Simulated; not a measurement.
# Li4Ge2Zr, PBE: a self-consistent calculation at fixed positions

Program: an electronic-structure code (development build), plane waves with its own PAW datasets. The cell is strained, with displaced atoms. It was generated, and needn't be a real material.

## Input

Lengths are in Å, energies in eV and positions fractional. Keys for the starting density, mixing and convergence are left out.

```yaml
crystal:
  lattice:
    - [4.918226, 0.001838, -0.010005]
    - [-2.457521, 4.262479, -0.03389]
    - [-2.471426, 1.362562, 6.264055]
  atoms:
    - { symbol: Li, position: [0.791227, 0.212907, 0.365128] }
    - { symbol: Li, position: [0.213621, 0.776743, 0.653261] }
    - { symbol: Li, position: [0.932472, 0.084079, 0.78186] }
    - { symbol: Li, position: [0.068857, 0.920474, 0.213687] }
    - { symbol: Ge, position: [0.641139, 0.354861, 0.907887] }
    - { symbol: Ge, position: [0.359203, 0.635132, 0.099778] }
    - { symbol: Zr, position: [0.487259, 0.492077, 0.493962] }
kpoints:
  mp_grid: { grid: [4, 4, 3], shift: [0.0, 0.0, 0.0] }
magnetization:
  spin_polarized: false
scf:
  occupations: { method: fermi_dirac }
  lower_state_search: "off"
hamiltonian:
  pseudopotentials: { kind: paw }
  xc: pbe
basis:
  ecutwfc: 420
```

## Result

- Free energy: -13591.9620 eV per cell, -1941.7089 eV per atom (its zero depends on the PAW datasets)
- Energy extrapolated to zero smearing: -13591.8784 eV per cell
- Valence electrons: 52
- k-points at the start of the run: 26
- Spin: not polarised

Electrons near each atom are the smooth valence density's integral over a sphere (radii in Å: Li 1.40, Ge 1.40, Zr 1.40). The spheres may overlap, only waves up to 11 Å⁻¹ are summed, and the values aren't ionic charges.

| Atom | Electrons |
|---|---|
| Li 1 | 2.72 |
| Li 2 | 2.71 |
| Li 3 | 2.59 |
| Li 4 | 2.58 |
| Ge 5 | 12.77 |
| Ge 6 | 12.85 |
| Zr 7 | 10.09 |

Long-wave Fourier components of the smooth valence density, as its integral over the cell times exp(-iG·r), in electrons:

| h k l | d, Å | Re | Im |
|---|---|---|---|
| 0 0 1 | 6.271 | 8.72 | -0.69 |
| 0 1 0 | 4.174 | -17.7 | -0.86 |
| 1 -1 -1 | 4.149 | -19.2 | 0.21 |
| 1 0 0 | 4.145 | -17.2 | -0.68 |
| 1 0 -1 | 3.900 | 4.40 | 0.05 |
| 1 -1 0 | 3.888 | 1.90 | 0.59 |
| 0 1 1 | 3.856 | 4.57 | 0.75 |
| 0 1 -1 | 3.188 | -11.7 | -0.75 |
| 1 -1 -2 | 3.148 | -11.8 | -0.42 |
| 1 0 1 | 3.138 | -11.5 | 1.04 |
| 0 0 2 | 3.136 | 8.55 | 0.12 |
| 1 0 -2 | 2.838 | 4.61 | 0.82 |
| 1 -1 1 | 2.828 | 2.75 | -1.19 |
| 0 1 2 | 2.796 | 4.87 | -1.12 |

This state isn't known to be the ground state.
